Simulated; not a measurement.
# Rb2PtCl6, PBE: a self-consistent calculation at fixed positions

Program: an electronic-structure code (development build), plane waves with its own PAW datasets. The cell is strained, with displaced atoms. It was generated, and needn't be a real material.

## Input

Lengths are in Å, energies in eV and positions fractional. Keys for the starting density, mixing and convergence are left out.

```yaml
crystal:
  lattice:
    - [0.108578, 4.984503, 5.303874]
    - [4.874477, 0.183201, 5.229251]
    - [4.868696, 4.904099, 0.188982]
  atoms:
    - { symbol: Rb, position: [0.234487, 0.294132, 0.331571] }
    - { symbol: Rb, position: [0.748138, 0.708275, 0.770247] }
    - { symbol: Pt, position: [0.008556, 0.993273, 0.977796] }
    - { symbol: Cl, position: [0.807822, 0.170582, 0.273896] }
    - { symbol: Cl, position: [0.221442, 0.79666, 0.2366] }
    - { symbol: Cl, position: [0.163097, 0.806317, 0.777611] }
    - { symbol: Cl, position: [0.800083, 0.187584, 0.755631] }
    - { symbol: Cl, position: [0.311824, 0.198648, 0.771741] }
    - { symbol: Cl, position: [0.760196, 0.752127, 0.228207] }
kpoints:
  mp_grid: { grid: [3, 3, 3], shift: [0.5, 0.5, 0.0] }
magnetization:
  spin_polarized: false
scf:
  occupations: { method: fermi_dirac }
  lower_state_search: "off"
hamiltonian:
  pseudopotentials: { kind: paw }
  xc: pbe
basis:
  ecutwfc: 420
```

## Result

- Free energy: -25540.7536 eV per cell, -2837.8615 eV per atom (its zero depends on the PAW datasets)
- Energy extrapolated to zero smearing: -25540.7157 eV per cell
- Valence electrons: 78
- k-points at the start of the run: 14
- Spin: not polarised

Electrons near each atom are the smooth valence density's integral over a sphere (radii in Å: Rb 1.40, Pt 1.40, Cl 1.28). The spheres may overlap, only waves up to 11 Å⁻¹ are summed, and the values aren't ionic charges.

| Atom | Electrons |
|---|---|
| Rb 1 | 7.47 |
| Rb 2 | 7.45 |
| Pt 3 | 17.80 |
| Cl 4 | 6.28 |
| Cl 5 | 6.28 |
| Cl 6 | 6.97 |
| Cl 7 | 6.49 |
| Cl 8 | 6.12 |
| Cl 9 | 6.12 |

Long-wave Fourier components of the smooth valence density, as its integral over the cell times exp(-iG·r), in electrons:

| h k l | d, Å | Re | Im |
|---|---|---|---|
| 1 1 1 | 5.886 | 18.6 | 0.41 |
| 1 0 0 | 5.714 | 21.9 | -0.12 |
| 0 1 0 | 5.605 | 22.1 | 1.46 |
| 0 0 1 | 5.604 | 14.9 | 2.85 |
| 1 1 0 | 5.166 | 12.9 | 1.64 |
| 1 0 1 | 4.847 | 11.7 | 1.98 |
| 0 1 1 | 4.816 | 14.5 | 9.56 |
| 2 1 1 | 3.631 | 12.8 | 2.63 |
| 1 2 1 | 3.562 | 11.0 | -0.94 |
| 1 0 -1 | 3.484 | 13.4 | 0.44 |
| 1 1 2 | 3.452 | 9.40 | -0.76 |
| 0 1 -1 | 3.446 | 13.0 | 2.16 |
| 1 -1 0 | 3.382 | 15.9 | -2.68 |
| 2 2 1 | 3.149 | 5.66 | 2.39 |

This state isn't known to be the ground state.
